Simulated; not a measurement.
# Si6N8, r2SCAN: a self-consistent calculation at fixed positions

Program: an electronic-structure code (development build), plane waves with its own PAW datasets. The cell is strained, with displaced atoms. It was generated, and needn't be a real material.

## Input

Lengths are in Å, energies in eV and positions fractional. Keys for the starting density, mixing and convergence are left out.

```yaml
crystal:
  lattice:
    - [3.763029, 6.775433, -0.010697]
    - [-3.781371, 6.786022, 0.040563]
    - [-0.019588, 0.006589, 2.874478]
  atoms:
    - { symbol: Si, position: [0.768914, 0.404394, 0.250127] }
    - { symbol: Si, position: [0.602079, 0.17387, 0.7447] }
    - { symbol: Si, position: [0.819713, 0.774328, 0.255311] }
    - { symbol: Si, position: [0.231413, 0.595677, 0.756721] }
    - { symbol: Si, position: [0.405836, 0.825871, 0.266261] }
    - { symbol: Si, position: [0.17911, 0.234286, 0.744678] }
    - { symbol: "N", position: [0.026697, 0.301838, 0.276642] }
    - { symbol: "N", position: [0.702761, 0.326189, 0.759912] }
    - { symbol: "N", position: [0.672419, 0.029461, 0.27198] }
    - { symbol: "N", position: [0.971894, 0.695969, 0.752454] }
    - { symbol: "N", position: [0.299362, 0.672837, 0.266848] }
    - { symbol: "N", position: [0.328152, 0.973593, 0.763326] }
    - { symbol: "N", position: [0.330794, 0.338282, 0.229842] }
    - { symbol: "N", position: [0.669648, 0.667652, 0.723912] }
kpoints:
  mp_grid: { grid: [3, 3, 6], shift: [0.5, 0.5, 0.0] }
magnetization:
  spin_polarized: false
scf:
  occupations: { method: fermi_dirac }
  lower_state_search: "off"
hamiltonian:
  pseudopotentials: { kind: paw }
  xc: r2scan
basis:
  ecutwfc: 500
```

## Result

- Free energy: -6920.1208 eV per cell, -494.2943 eV per atom (its zero depends on the PAW datasets)
- Energy extrapolated to zero smearing: -6920.1208 eV per cell
- Valence electrons: 64
- k-points at the start of the run: 28
- Spin: not polarised

Electrons near each atom are the smooth valence density's integral over a sphere (radii in Å: Si 1.40, N 1.02). The spheres may overlap, only waves up to 11 Å⁻¹ are summed, and the values aren't ionic charges.

| Atom | Electrons |
|---|---|
| Si 1 | 5.02 |
| Si 2 | 5.08 |
| Si 3 | 5.07 |
| Si 4 | 5.01 |
| Si 5 | 4.94 |
| Si 6 | 4.99 |
| N 7 | 5.37 |
| N 8 | 5.37 |
| N 9 | 5.43 |
| N 10 | 5.35 |
| N 11 | 5.33 |
| N 12 | 5.38 |
| N 13 | 4.82 |
| N 14 | 4.82 |

Long-wave Fourier components of the smooth valence density, as its integral over the cell times exp(-iG·r), in electrons:

| h k l | d, Å | Re | Im |
|---|---|---|---|
| 1 1 0 | 6.781 | -4.33 | 0.12 |
| 0 1 0 | 6.600 | -4.33 | -0.04 |
| 1 0 0 | 6.585 | -4.00 | 0.17 |
| 1 2 0 | 3.882 | -5.49 | -0.36 |
| 2 1 0 | 3.873 | -5.75 | -0.03 |
| 1 -1 0 | 3.772 | -5.91 | 0.32 |
| 2 2 0 | 3.390 | -9.59 | 0.23 |
| 0 2 0 | 3.300 | -9.43 | 0.01 |
| 2 0 0 | 3.292 | -10.1 | 0.14 |
| 0 0 1 | 2.874 | -1.19 | 0.06 |
| 1 1 1 | 2.651 | 5.68 | 0.44 |
| 0 1 1 | 2.649 | -5.22 | -0.61 |
| 1 0 -1 | 2.644 | 5.13 | -0.98 |
| 1 1 -1 | 2.642 | -5.16 | 0.87 |

This state isn't known to be the ground state.
